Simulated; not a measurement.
# Ni4CeCd, PBE: a self-consistent calculation at fixed positions

Program: an electronic-structure code (development build), plane waves with its own PAW datasets. The cell matches entry 7222711 of the Crystallography Open Database, at 1.014 times its volume per atom.

## Input

Lengths are in Å, energies in eV and positions fractional. Keys for the starting density, mixing and convergence are left out.

```yaml
crystal:
  lattice:
    - [0.0, 3.551559, 3.551559]
    - [3.551559, 0.0, 3.551559]
    - [3.551559, 3.551559, 0.0]
  atoms:
    - { symbol: Ni, position: [0.62567, 0.62567, 0.62567] }
    - { symbol: Ni, position: [0.12299, 0.62567, 0.62567] }
    - { symbol: Ni, position: [0.62567, 0.62567, 0.12299] }
    - { symbol: Ni, position: [0.62567, 0.12299, 0.62567] }
    - { symbol: Ce, position: [0.25, 0.25, 0.25] }
    - { symbol: Cd, position: [0.0, 0.0, 0.0] }
kpoints:
  mp_grid: { grid: [5, 5, 5], shift: [0.0, 0.0, 0.0] }
magnetization:
  spin_polarized: false
scf:
  occupations: { method: fermi_dirac }
  lower_state_search: "off"
hamiltonian:
  pseudopotentials: { kind: paw }
  xc: pbe
basis:
  ecutwfc: 420
```

## Result

- Free energy: -38191.0906 eV per cell, -6365.1818 eV per atom (its zero depends on the PAW datasets)
- Energy extrapolated to zero smearing: -38191.0098 eV per cell
- Valence electrons: 104
- k-points at the start of the run: 10
- Spin: not polarised

Electrons near each atom are the smooth valence density's integral over a sphere (radii in Å: Ni 1.38, Ce 1.40, Cd 1.40). The spheres may overlap, only waves up to 11 Å⁻¹ are summed, and the values aren't ionic charges.

| Atom | Electrons |
|---|---|
| Ni 1 | 17.73 |
| Ni 2 | 17.73 |
| Ni 3 | 17.73 |
| Ni 4 | 17.73 |
| Ce 5 | 9.36 |
| Cd 6 | 18.76 |

Long-wave Fourier components of the smooth valence density, as the integral over the cell of the density times exp(-iG·r), in electrons:

| h k l | d, Å | Re | Im |
|---|---|---|---|
| 0 0 1 | 4.101 | -5.56 | 15.0 |
| 0 1 0 | 4.101 | -5.56 | 15.0 |
| 1 0 0 | 4.101 | -5.56 | 15.0 |
| 1 1 1 | 4.101 | -5.56 | -15.0 |
| 0 1 1 | 3.552 | 8.52 | 0.00 |
| 1 0 1 | 3.552 | 8.52 | 0.00 |
| 1 1 0 | 3.552 | 8.52 | 0.00 |
| 0 1 -1 | 2.511 | 14.8 | 0.00 |
| 1 0 -1 | 2.511 | 14.8 | 0.00 |
| 1 1 2 | 2.511 | 14.8 | 0.00 |
| 1 2 1 | 2.511 | 14.8 | 0.00 |
| 1 -1 0 | 2.511 | 14.8 | 0.00 |
| 2 1 1 | 2.511 | 14.8 | 0.00 |
| 0 1 2 | 2.142 | 25.7 | 17.5 |

This state isn't known to be the ground state. Spin polarisation was switched off, and a magnetic state may lie much lower.
